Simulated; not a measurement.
# Te10Zr2, r2SCAN: a self-consistent calculation at fixed positions

Program: an electronic-structure code (development build), plane waves with its own PAW datasets. The cell is a known structure type with other elements put in, then strained and with its atoms displaced. It was generated, and needn't be a real material.

## Input

Lengths are in Å, energies in eV and positions fractional. Keys for the starting density, mixing and convergence are left out.

```yaml
crystal:
  lattice:
    - [4.021878, -0.064347, 0.023617]
    - [2.128258, -7.131999, -0.118921]
    - [-0.081588, -0.247711, -13.957618]
  atoms:
    - { symbol: Te, position: [0.696297, 0.656476, 0.726807] }
    - { symbol: Te, position: [0.350554, 0.366673, 0.23578] }
    - { symbol: Te, position: [0.138231, 0.58195, 0.566344] }
    - { symbol: Te, position: [0.879147, 0.444335, 0.076399] }
    - { symbol: Te, position: [0.807125, 0.461057, 0.449507] }
    - { symbol: Te, position: [0.262629, 0.574698, 0.935039] }
    - { symbol: Zr, position: [0.334739, 0.394769, 0.756657] }
    - { symbol: Zr, position: [0.780636, 0.600132, 0.235961] }
    - { symbol: Te, position: [0.896907, 0.172592, 0.870896] }
    - { symbol: Te, position: [0.106452, 0.84324, 0.344293] }
    - { symbol: Te, position: [0.054938, 0.890546, 0.149319] }
    - { symbol: Te, position: [0.955751, 0.162153, 0.676495] }
kpoints:
  mp_grid: { grid: [5, 3, 2], shift: [0.5, 0.0, 0.0] }
magnetization:
  spin_polarized: false
scf:
  occupations: { method: fermi_dirac }
  lower_state_search: "off"
hamiltonian:
  pseudopotentials: { kind: paw }
  xc: r2scan
basis:
  ecutwfc: 500
```

## Result

- Free energy: -78340.5975 eV per cell, -6528.3831 eV per atom (its zero depends on the PAW datasets)
- Energy extrapolated to zero smearing: -78340.5625 eV per cell
- Valence electrons: 184
- k-points at the start of the run: 16
- Spin: not polarised

Electrons near each atom are the smooth valence density's integral over a sphere (radii in Å: Te 1.40, Zr 1.40). The spheres may overlap, only waves up to 11 Å⁻¹ are summed, and the values aren't ionic charges.

| Atom | Electrons |
|---|---|
| Te 1 | 14.28 |
| Te 2 | 14.42 |
| Te 3 | 14.26 |
| Te 4 | 14.23 |
| Te 5 | 14.26 |
| Te 6 | 14.11 |
| Zr 7 | 10.20 |
| Zr 8 | 10.39 |
| Te 9 | 14.14 |
| Te 10 | 14.09 |
| Te 11 | 14.09 |
| Te 12 | 14.18 |

Long-wave Fourier components of the smooth valence density, as the integral over the cell of the density times exp(-iG·r), in electrons:

| h k l | d, Å | Re | Im |
|---|---|---|---|
| 0 0 1 | 13.950 | 3.98 | 0.13 |
| 0 1 0 | 7.094 | -53.1 | 2.35 |
| 0 0 2 | 6.975 | -28.1 | -8.42 |
| 0 1 1 | 6.418 | 21.4 | -9.83 |
| 0 1 -1 | 6.232 | -14.4 | -6.59 |
| 0 1 2 | 5.067 | -10.9 | 7.73 |
| 0 1 -2 | 4.885 | -14.6 | -1.07 |
| 0 0 3 | 4.650 | -3.49 | 0.77 |
| 0 1 3 | 3.955 | 6.66 | 4.67 |
| 1 1 0 | 3.901 | 21.8 | -1.32 |
| 1 0 0 | 3.835 | 44.8 | 0.06 |
| 0 1 -3 | 3.825 | 5.41 | 9.95 |
| 1 1 -1 | 3.760 | 0.71 | 1.22 |
| 1 1 1 | 3.755 | 14.9 | 4.69 |

This state isn't known to be the ground state.
